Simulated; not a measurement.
# CrBr2Ag, PBE: a self-consistent calculation at fixed positions

Program: an electronic-structure code (development build), plane waves with its own PAW datasets. The cell is a known structure type with other elements put in, then strained and with its atoms displaced. It was generated, and needn't be a real material.

## Input

Lengths are in Å, energies in eV and positions fractional. Keys for the starting density, mixing and convergence are left out.

```yaml
crystal:
  lattice:
    - [3.671197, 0.0565, 0.039953]
    - [-1.786668, 3.237157, -0.087067]
    - [0.049962, -2.337063, 7.638325]
  atoms:
    - { symbol: Cr, position: [0.634673, 0.135256, 0.508921] }
    - { symbol: Br, position: [0.129986, 0.159742, 0.303906] }
    - { symbol: Br, position: [0.861523, 0.840635, 0.672505] }
    - { symbol: Ag, position: [0.057841, 0.006219, 0.005026] }
kpoints:
  mp_grid: { grid: [6, 6, 3], shift: [0.0, 0.0, 0.0] }
magnetization:
  spin_polarized: false
scf:
  occupations: { method: fermi_dirac }
  lower_state_search: "off"
hamiltonian:
  pseudopotentials: { kind: paw }
  xc: pbe
basis:
  ecutwfc: 420
```

## Result

- Free energy: -16532.3659 eV per cell, -4133.0915 eV per atom (its zero depends on the PAW datasets)
- Energy extrapolated to zero smearing: -16532.2660 eV per cell
- Valence electrons: 47
- k-points at the start of the run: 56
- Spin: not polarised

Electrons near each atom are the smooth valence density's integral over a sphere (radii in Å: Cr 1.40, Br 1.40, Ag 1.40). The spheres may overlap, only waves up to 11 Å⁻¹ are summed, and the values aren't ionic charges.

| Atom | Electrons |
|---|---|
| Cr 1 | 13.54 |
| Br 2 | 6.36 |
| Br 3 | 6.36 |
| Ag 4 | 18.10 |

Long-wave Fourier components of the smooth valence density, as its integral over the cell times exp(-iG·r), in electrons:

| h k l | d, Å | Re | Im |
|---|---|---|---|
| 0 0 1 | 7.587 | -0.15 | -0.19 |
| 0 0 2 | 3.794 | 19.8 | -2.95 |
| 0 1 -1 | 3.248 | 9.98 | 6.73 |
| 1 0 0 | 3.209 | 10.1 | 2.83 |
| 1 0 -1 | 3.118 | 21.5 | -11.2 |
| 1 -1 0 | 3.110 | 8.55 | -3.98 |
| 0 1 0 | 3.101 | 22.4 | -7.78 |
| 1 -1 1 | 3.074 | 20.1 | -5.15 |
| 0 1 -2 | 2.883 | 13.9 | -5.17 |
| 1 0 1 | 2.816 | 11.9 | -12.3 |
| 1 -1 -1 | 2.715 | 17.5 | -2.70 |
| 1 -1 2 | 2.644 | -1.24 | -3.95 |
| 1 0 -2 | 2.642 | 0.26 | 2.99 |
| 0 1 1 | 2.600 | 1.99 | 5.64 |

This state isn't known to be the ground state.
